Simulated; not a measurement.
# F6MoK, r2SCAN with spin-orbit coupling: a self-consistent calculation at fixed positions

Program: an electronic-structure code (development build), plane waves with its own PAW datasets. The cell is a known structure type with other elements put in, at an estimated volume. It was generated, and needn't be a real material.

## Input

Lengths are in Å, energies in eV and positions fractional. Keys for the starting density, mixing and convergence are left out.

```yaml
crystal:
  lattice:
    - [0.0, 4.29529, 4.29529]
    - [4.29529, 0.0, 4.29529]
    - [4.29529, 4.29529, 0.0]
  atoms:
    - { symbol: F, position: [0.788, 0.212, 0.212] }
    - { symbol: F, position: [0.212, 0.788, 0.212] }
    - { symbol: F, position: [0.212, 0.788, 0.788] }
    - { symbol: F, position: [0.788, 0.212, 0.788] }
    - { symbol: F, position: [0.212, 0.212, 0.788] }
    - { symbol: F, position: [0.788, 0.788, 0.212] }
    - { symbol: Mo, position: [0.0, 0.0, 0.0] }
    - { symbol: K, position: [0.5, 0.5, 0.5] }
kpoints:
  mp_grid: { grid: [4, 4, 4], shift: [0.0, 0.0, 0.0] }
magnetization:
  noncollinear: true
  spin_orbit: true
scf:
  occupations: { method: fermi_dirac }
hamiltonian:
  pseudopotentials: { kind: paw_fr }
  xc: r2scan
basis:
  ecutwfc: 500
```

## Result

- Free energy: -11366.8815 eV per cell, -1420.8602 eV per atom (its zero depends on the PAW datasets)
- Energy extrapolated to zero smearing: -11366.7575 eV per cell
- Valence electrons: 65
- k-points at the start of the run: 8
- Spin: spinor wavefunctions, with every site's spin moment under 0.01 μB

Electrons near each atom are the smooth valence density's integral over a sphere (radii in Å: F 0.96, Mo 1.40, K 1.40). The spheres may overlap, only waves up to 11 Å⁻¹ are summed, and the values aren't ionic charges.

| Atom | Electrons |
|---|---|
| F 1 | 6.81 |
| F 2 | 6.81 |
| F 3 | 6.81 |
| F 4 | 6.81 |
| F 5 | 6.81 |
| F 6 | 6.81 |
| Mo 7 | 14.56 |
| K 8 | 7.91 |

Long-wave Fourier components of the smooth valence density, as its integral over the cell times exp(-iG·r), in electrons:

| h k l | d, Å | Re | Im |
|---|---|---|---|
| 0 0 1 | 4.960 | 12.7 | 0.00 |
| 0 1 0 | 4.960 | 12.7 | 0.00 |
| 1 0 0 | 4.960 | 12.7 | 0.00 |
| 1 1 1 | 4.960 | 12.7 | 0.00 |
| 0 1 1 | 4.295 | 30.2 | 0.00 |
| 1 0 1 | 4.295 | 30.2 | 0.00 |
| 1 1 0 | 4.295 | 30.2 | 0.00 |
| 0 1 -1 | 3.037 | 4.08 | 0.00 |
| 1 0 -1 | 3.037 | 4.08 | 0.00 |
| 1 1 2 | 3.037 | 4.08 | 0.00 |
| 1 2 1 | 3.037 | 4.08 | 0.00 |
| 1 -1 0 | 3.037 | 4.08 | 0.00 |
| 2 1 1 | 3.037 | 4.08 | 0.00 |
| 1 1 -1 | 2.590 | 0.16 | 0.00 |

A later search on this cell and these settings reached a state 26 meV per atom lower, so the state above isn't the ground state.
